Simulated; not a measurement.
# H2SrAl2, r2SCAN: a self-consistent calculation at fixed positions

Program: an electronic-structure code (development build), plane waves with its own PAW datasets. The cell is a crystal's, with a point defect. It was generated, and needn't be a real material.

## Input

Lengths are in Å, energies in eV and positions fractional. Keys for the starting density, mixing and convergence are left out.

```yaml
crystal:
  lattice:
    - [2.134404, 3.883598, -0.078203]
    - [-2.377282, 4.023823, 0.130915]
    - [-0.21818, 0.031752, 4.606793]
  atoms:
    - { symbol: H, position: [0.327341, 0.28055, 0.112347] }
    - { symbol: H, position: [0.666579, 0.685457, 0.942706] }
    - { symbol: Sr, position: [0.31416, 0.351019, 0.431594] }
    - { symbol: Al, position: [0.659578, 0.689097, 0.490691] }
    - { symbol: Al, position: [0.008559, 0.956694, 0.025382] }
kpoints:
  mp_grid: { grid: [5, 5, 4], shift: [0.5, 0.0, 0.5] }
magnetization:
  spin_polarized: false
scf:
  occupations: { method: methfessel_paxton, width: 0.0321 }
  lower_state_search: "off"
hamiltonian:
  pseudopotentials: { kind: paw }
  xc: r2scan
basis:
  ecutwfc: 500
```

## Result

- Free energy: -4660.8941 eV per cell, -932.1788 eV per atom (its zero depends on the PAW datasets)
- Energy extrapolated to zero smearing: -4660.8942 eV per cell
- Valence electrons: 18
- k-points at the start of the run: 50
- Spin: not polarised

Electrons near each atom are the smooth valence density's integral over a sphere (radii in Å: H 0.66, Sr 1.40, Al 1.40). The spheres may overlap, only waves up to 11 Å⁻¹ are summed, and the values aren't ionic charges.

| Atom | Electrons |
|---|---|
| H 1 | 0.79 |
| H 2 | 0.54 |
| Sr 3 | 8.66 |
| Al 4 | 2.07 |
| Al 5 | 1.67 |

Long-wave Fourier components of the smooth valence density, as its integral over the cell times exp(-iG·r), in electrons:

| h k l | d, Å | Re | Im |
|---|---|---|---|
| 0 0 1 | 4.592 | -4.83 | -3.51 |
| 0 1 0 | 4.010 | -3.50 | -3.71 |
| 1 1 0 | 3.948 | -3.86 | 4.51 |
| 1 0 0 | 3.805 | -2.67 | -4.71 |
| 0 1 1 | 3.161 | 0.76 | 4.28 |
| 1 0 -1 | 3.043 | 4.15 | 2.64 |
| 1 1 1 | 3.007 | 4.04 | -2.13 |
| 1 1 -1 | 2.980 | -0.28 | -4.42 |
| 0 1 -1 | 2.897 | 4.51 | 1.98 |
| 1 0 1 | 2.828 | -0.89 | 3.99 |
| 1 2 0 | 2.333 | 4.17 | 0.01 |
| 0 0 2 | 2.296 | 2.59 | 2.19 |
| 1 -1 0 | 2.245 | 3.99 | 0.53 |
| 2 1 0 | 2.213 | 3.85 | 0.54 |

This state isn't known to be the ground state.
